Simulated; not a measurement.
# BaHg2NiO5, r2SCAN +U: a self-consistent calculation at fixed positions

Program: an electronic-structure code (development build), plane waves with its own PAW datasets. The cell is a known structure type with other elements put in, then strained and with its atoms displaced. It was generated, and needn't be a real material.

## Input

Lengths are in Å, energies in eV and positions fractional. Keys for the starting density, mixing and convergence are left out.

```yaml
crystal:
  lattice:
    - [0.057641, 5.871374, 0.016888]
    - [3.998914, 0.037206, 0.054948]
    - [1.944693, 2.937707, -5.748939]
  atoms:
    - { symbol: Ba, position: [0.999988, 0.000694, 0.988967] }
    - { symbol: Hg, position: [0.689535, 0.236589, 0.626643] }
    - { symbol: Hg, position: [0.307474, 0.858167, 0.394816] }
    - { symbol: Ni, position: [0.499492, 0.50192, 0.997252] }
    - { symbol: O, position: [0.123911, 0.373279, 0.287538] }
    - { symbol: O, position: [0.599441, 0.380863, 0.26964] }
    - { symbol: O, position: [0.881811, 0.609097, 0.707705] }
    - { symbol: O, position: [0.42229, 0.668031, 0.70692] }
    - { symbol: O, position: [0.515537, 0.009163, 0.974821] }
kpoints:
  mp_grid: { grid: [4, 5, 3], shift: [0.5, 0.5, 0.5] }
magnetization:
  spin_polarized: true
scf:
  occupations: { method: fermi_dirac }
hamiltonian:
  pseudopotentials: { kind: paw }
  xc: r2scan
  hubbard:
    projectors: all-electron-ortho-atomic
    sites:
      - { species: Ni, l: d, u_eff: 1.55 }
      - { species: O, l: p, u_eff: 0.0 }
    v: [{ species: [Ni, O], l: [d, p], v: 0.49, r_cut: 2.391 }]
basis:
  ecutwfc: 500
```

## Result

- Free energy: -42302.3015 eV per cell, -4700.2557 eV per atom (its zero depends on the PAW datasets)
- Energy extrapolated to zero smearing: -42302.2492 eV per cell
- Valence electrons: 98
- k-points at the start of the run: 30
- Spin: collinear
- Total spin moment of the cell: about 0.0 μB

Electrons near each atom are the smooth valence density's integral over a sphere (radii in Å: Ba 1.40, Hg 1.40, Ni 1.38, O 0.95). The spheres may overlap, only waves up to 11 Å⁻¹ are summed, and the values aren't ionic charges. The spin moments are the program's own, from other spheres that don't overlap.

| Atom | Electrons | Spin moment, μB |
|---|---|---|
| Ba 1 | 7.29 | 0.00 |
| Hg 2 | 18.59 | -0.11 |
| Hg 3 | 18.37 | -0.04 |
| Ni 4 | 17.58 | 1.27 |
| O 5 | 5.48 | -0.28 |
| O 6 | 5.49 | -0.25 |
| O 7 | 5.52 | -0.30 |
| O 8 | 5.52 | -0.25 |
| O 9 | 5.70 | -0.14 |

Long-wave Fourier components of the smooth valence density, as its integral over the cell times exp(-iG·r), in electrons:

| h k l | d, Å | Re | Im |
|---|---|---|---|
| 0 0 1 | 5.783 | -1.82 | 3.16 |
| 1 0 0 | 5.246 | -28.4 | 0.86 |
| 1 0 1 | 5.224 | -28.5 | 0.57 |
| 0 1 0 | 3.811 | -8.06 | -2.76 |
| 0 1 1 | 3.746 | -6.96 | -2.61 |
| 1 1 1 | 3.334 | -8.09 | 9.64 |
| 1 -1 0 | 3.275 | -11.9 | -7.45 |
| 1 0 -1 | 3.231 | 10.3 | 3.24 |
| 1 0 2 | 3.215 | 11.2 | -3.52 |
| 2 0 1 | 2.935 | 28.1 | -0.10 |
| 1 1 0 | 2.922 | 28.5 | -6.68 |
| 0 0 2 | 2.892 | 7.66 | 0.47 |
| 1 -1 1 | 2.875 | 29.1 | 2.50 |
| 1 1 2 | 2.856 | 27.4 | -6.24 |

This state isn't known to be the ground state.
